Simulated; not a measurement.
# Cr, r2SCAN: a self-consistent calculation at fixed positions

Program: an electronic-structure code (development build), plane waves with its own PAW datasets. The system is an isolated atom, molecule or cluster in a periodic box.

## Input

Lengths are in Å, energies in eV and positions fractional. Keys for the starting density, mixing and convergence are left out.

```yaml
crystal:
  lattice:
    - [9.904099, 0.0, 0.0]
    - [0.0, 9.904099, 0.0]
    - [0.0, 0.0, 9.904099]
  atoms:
    - { symbol: Cr, position: [0.5, 0.5, 0.5], spin: 6.0 }
kpoints:
  mp_grid: { grid: [1, 1, 1], shift: [0.0, 0.0, 0.0] }
magnetization:
  spin_polarized: true
scf:
  occupations: { method: gaussian, width: 0.0803 }
hamiltonian:
  pseudopotentials: { kind: paw }
  xc: r2scan
basis:
  ecutwfc: 500
```

## Result

- Free energy: -3379.2319 eV per cell, -3379.2319 eV per atom (its zero depends on the PAW datasets)
- Energy extrapolated to zero smearing: -3379.2319 eV per cell
- Valence electrons: 14
- k-points at the start of the run: 1
- Spin: collinear
- Total spin moment of the cell: about -6.0 μB

Electrons near each atom are the smooth valence density's integral over a sphere (radii in Å: Cr 1.40). The spheres may overlap, only waves up to 11 Å⁻¹ are summed, and the values aren't ionic charges. The spin moments are the program's own, from other spheres that don't overlap.

| Atom | Electrons | Spin moment, μB |
|---|---|---|
| Cr 1 | 12.80 | -6.00 |

Long-wave Fourier components of the smooth valence density, as its integral over the cell times exp(-iG·r), in electrons:

| h k l | d, Å | Re | Im |
|---|---|---|---|
| 0 0 1 | 9.904 | -13.4 | 0.00 |
| 0 1 0 | 9.904 | -13.4 | 0.00 |
| 1 0 0 | 9.904 | -13.4 | 0.00 |
| 0 1 1 | 7.003 | 12.8 | 0.00 |
| 0 1 -1 | 7.003 | 12.8 | 0.00 |
| 1 0 1 | 7.003 | 12.8 | 0.00 |
| 1 0 -1 | 7.003 | 12.8 | 0.00 |
| 1 1 0 | 7.003 | 12.8 | 0.00 |
| 1 -1 0 | 7.003 | 12.8 | 0.00 |
| 1 1 1 | 5.718 | -12.3 | 0.00 |
| 1 1 -1 | 5.718 | -12.3 | 0.00 |
| 1 -1 1 | 5.718 | -12.3 | 0.00 |
| 1 -1 -1 | 5.718 | -12.3 | 0.00 |
| 0 0 2 | 4.952 | 11.9 | 0.00 |

This state isn't known to be the ground state.
